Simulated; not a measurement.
# NbCrF6, PBE: a self-consistent calculation at fixed positions

Program: an electronic-structure code (development build), plane waves with its own PAW datasets. The cell is strained, with displaced atoms. It was generated, and needn't be a real material.

## Input

Lengths are in Å, energies in eV and positions fractional. Keys for the starting density, mixing and convergence are left out.

```yaml
crystal:
  lattice:
    - [-0.035137, 5.620016, -0.046613]
    - [5.652983, -0.035137, 0.017281]
    - [2.79574, 2.828, -4.395979]
  atoms:
    - { symbol: Nb, position: [0.991893, 0.00529, 0.005168] }
    - { symbol: Cr, position: [0.501566, 0.494362, 0.004437] }
    - { symbol: F, position: [0.237829, 0.242566, 0.004301] }
    - { symbol: F, position: [0.228663, 0.775323, 0.99313] }
    - { symbol: F, position: [0.757064, 0.744703, 0.983755] }
    - { symbol: F, position: [0.743768, 0.236672, 0.992049] }
    - { symbol: F, position: [0.206676, 0.217327, 0.556613] }
    - { symbol: F, position: [0.783339, 0.773206, 0.42209] }
kpoints:
  mp_grid: { grid: [4, 4, 4], shift: [0.0, 0.0, 0.0] }
magnetization:
  spin_polarized: false
scf:
  occupations: { method: gaussian, width: 0.0454 }
  lower_state_search: "off"
hamiltonian:
  pseudopotentials: { kind: paw }
  xc: pbe
basis:
  ecutwfc: 420
```

## Result

- Free energy: -12782.2336 eV per cell, -1597.7792 eV per atom (its zero depends on the PAW datasets)
- Energy extrapolated to zero smearing: -12782.2204 eV per cell
- Valence electrons: 69
- k-points at the start of the run: 36
- Spin: not polarised

Electrons near each atom are the smooth valence density's integral over a sphere (radii in Å: Nb 1.40, Cr 1.40, F 0.96). The spheres may overlap, only waves up to 11 Å⁻¹ are summed, and the values aren't ionic charges.

| Atom | Electrons |
|---|---|
| Nb 1 | 12.37 |
| Cr 2 | 13.22 |
| F 3 | 6.76 |
| F 4 | 6.77 |
| F 5 | 6.75 |
| F 6 | 6.76 |
| F 7 | 6.72 |
| F 8 | 6.77 |

Long-wave Fourier components of the smooth valence density, as its integral over the cell times exp(-iG·r), in electrons:

| h k l | d, Å | Re | Im |
|---|---|---|---|
| 1 0 1 | 4.766 | 0.70 | 0.98 |
| 0 1 0 | 4.763 | 1.76 | -0.72 |
| 0 1 1 | 4.737 | 1.83 | -0.35 |
| 1 0 0 | 4.695 | 2.28 | 0.72 |
| 0 0 1 | 4.381 | 33.7 | -0.30 |
| 1 -1 0 | 4.010 | 31.7 | -1.58 |
| 1 1 1 | 3.961 | 31.2 | 1.44 |
| 1 -1 1 | 2.982 | 6.00 | -2.76 |
| 1 1 2 | 2.949 | 6.06 | -2.42 |
| 1 -1 -1 | 2.935 | 6.26 | -0.28 |
| 1 1 0 | 2.927 | 5.84 | -0.34 |
| 0 2 1 | 2.826 | 4.92 | 0.15 |
| 2 0 1 | 2.810 | 4.82 | -1.69 |
| 1 0 2 | 2.609 | -8.77 | -0.46 |

This state isn't known to be the ground state.
